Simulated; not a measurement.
# Ba2Ti2S4, r2SCAN: a self-consistent calculation at fixed positions

Program: an electronic-structure code (development build), plane waves with its own PAW datasets. The cell is a known structure type with other elements put in, at an estimated volume. It was generated, and needn't be a real material.

## Input

Lengths are in Å, energies in eV and positions fractional. Keys for the starting density, mixing and convergence are left out.

```yaml
crystal:
  lattice:
    - [3.28073554, 3.30686377, 0.0]
    - [3.28073554, -3.30686377, 0.0]
    - [0.0, 0.0, -9.10739816]
  atoms:
    - { symbol: Ba, position: [0.25, 0.75, 0.8019], spin: 0.0 }
    - { symbol: Ba, position: [0.75, 0.25, 0.1981], spin: 0.0 }
    - { symbol: Ti, position: [0.25, 0.75, 0.4068], spin: 1.0 }
    - { symbol: Ti, position: [0.75, 0.25, 0.5932], spin: 1.0 }
    - { symbol: S, position: [0.25, 0.75, 0.1504], spin: 0.0 }
    - { symbol: S, position: [0.75, 0.25, 0.8496], spin: 0.0 }
    - { symbol: S, position: [0.75, 0.75, 0.5], spin: 0.0 }
    - { symbol: S, position: [0.25, 0.25, 0.5], spin: 0.0 }
kpoints:
  mp_grid: { grid: [4, 4, 2], shift: [0.5, 0.5, 0.5] }
magnetization:
  spin_polarized: true
scf:
  occupations: { method: cold, width: 0.0161 }
hamiltonian:
  pseudopotentials: { kind: paw }
  xc: r2scan
basis:
  ecutwfc: 500
```

## Result

- Free energy: -20575.1153 eV per cell, -2571.8894 eV per atom (its zero depends on the PAW datasets)
- Energy extrapolated to zero smearing: -20575.1153 eV per cell
- Valence electrons: 68
- k-points at the start of the run: 16 (the crystal's symmetry wasn't imposed)
- Spin: collinear
- Total spin moment of the cell: about 4.0 μB

Electrons near each atom are the smooth valence density's integral over a sphere (radii in Å: Ba 1.40, Ti 1.40, S 1.32). The spheres may overlap, only waves up to 11 Å⁻¹ are summed, and the values aren't ionic charges. The spin moments are the program's own, from other spheres that don't overlap.

| Atom | Electrons | Spin moment, μB |
|---|---|---|
| Ba 1 | 7.33 | 0.06 |
| Ba 2 | 7.33 | 0.06 |
| Ti 3 | 11.08 | 1.22 |
| Ti 4 | 11.08 | 1.22 |
| S 5 | 5.40 | -0.01 |
| S 6 | 5.40 | -0.01 |
| S 7 | 5.57 | 0.02 |
| S 8 | 5.57 | 0.02 |

Long-wave Fourier components of the smooth valence density, as its integral over the cell times exp(-iG·r), in electrons:

| h k l | d, Å | Re | Im |
|---|---|---|---|
| 0 0 1 | 9.107 | -17.7 | 0.00 |
| 0 0 2 | 4.554 | 3.78 | 0.00 |
| 0 1 1 | 4.147 | 6.38 | 0.00 |
| 0 1 -1 | 4.147 | -6.38 | 0.00 |
| 1 0 1 | 4.147 | -6.38 | 0.00 |
| 1 0 -1 | 4.147 | 6.38 | 0.00 |
| 1 -1 0 | 3.307 | -23.8 | 0.00 |
| 1 1 0 | 3.281 | 23.6 | 0.00 |
| 0 1 2 | 3.256 | -13.3 | 0.00 |
| 0 1 -2 | 3.256 | 13.3 | 0.00 |
| 1 0 2 | 3.256 | 13.3 | 0.00 |
| 1 0 -2 | 3.256 | -13.3 | 0.00 |
| 1 -1 1 | 3.108 | 1.16 | -0.04 |
| 1 -1 -1 | 3.108 | 1.16 | 0.04 |

This state isn't known to be the ground state.
